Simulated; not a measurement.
# CoLiO2, r2SCAN0: a self-consistent calculation at fixed positions

Program: an electronic-structure code (development build), plane waves with its own PAW datasets. The cell is a known structure type with other elements put in, at an estimated volume. It was generated, and needn't be a real material.

## Input

Lengths are in Å, energies in eV and positions fractional. Keys for the starting density, mixing and convergence are left out.

```yaml
crystal:
  lattice:
    - [2.941319, 0.0, 0.0]
    - [-1.470659, 0.849087, 4.642482]
    - [1.470659, -2.54726, 0.0]
  atoms:
    - { symbol: Co, position: [0.0, 0.0, 0.0], spin: 3.0 }
    - { symbol: Li, position: [0.5, 0.5, 0.5] }
    - { symbol: O, position: [0.25, 0.75, 0.25] }
    - { symbol: O, position: [0.75, 0.25, 0.75] }
kpoints:
  mp_grid: { grid: [7, 4, 7], shift: [0, 0, 0] }
magnetization:
  spin_polarized: true
scf:
  occupations: { method: fermi_dirac, width: 0.0209 }
hamiltonian:
  pseudopotentials: { kind: paw }
  xc: r2scan0
basis:
  ecutwfc: 500
```

## Result

- Free energy: -6472.0394 eV per cell, -1618.0098 eV per atom (its zero depends on the PAW datasets)
- Energy extrapolated to zero smearing: -6472.0394 eV per cell
- Valence electrons: 32
- k-points at the start of the run: 60
- Spin: collinear
- Total spin moment of the cell: about 4.0 μB

Electrons near each atom are the smooth valence density's integral over a sphere (radii in Å: Co 1.39, Li 1.40, O 0.95). The spheres may overlap, only waves up to 11 Å⁻¹ are summed, and the values aren't ionic charges. The spin moments are the program's own, from other spheres that don't overlap.

| Atom | Electrons | Spin moment, μB |
|---|---|---|
| Co 1 | 16.60 | 3.16 |
| Li 2 | 3.64 | 0.01 |
| O 3 | 5.74 | 0.38 |
| O 4 | 5.74 | 0.38 |

Long-wave Fourier components of the smooth valence density, as its integral over the cell times exp(-iG·r), in electrons:

| h k l | d, Å | Re | Im |
|---|---|---|---|
| 0 1 0 | 4.643 | 12.1 | 0.00 |
| 0 0 1 | 2.506 | 9.38 | 0.00 |
| 1 0 0 | 2.506 | 9.38 | 0.00 |
| 1 -1 1 | 2.506 | 9.39 | 0.00 |
| 0 1 -1 | 2.392 | 4.86 | 0.00 |
| 1 -1 0 | 2.392 | 4.86 | 0.00 |
| 1 0 1 | 2.392 | 4.96 | 0.00 |
| 0 2 0 | 2.321 | 4.99 | 0.00 |
| 1 1 0 | 2.056 | 17.6 | 0.00 |
| 0 1 1 | 2.056 | 17.6 | 0.00 |
| 1 -2 1 | 2.056 | 17.4 | 0.00 |
| 1 -2 0 | 1.880 | 7.51 | 0.00 |
| 0 2 -1 | 1.880 | 7.51 | 0.00 |
| 1 1 1 | 1.880 | 7.68 | 0.00 |

This state isn't known to be the ground state. A hybrid can settle in a wrong state on a partly filled d or f shell, so these values are doubtful.
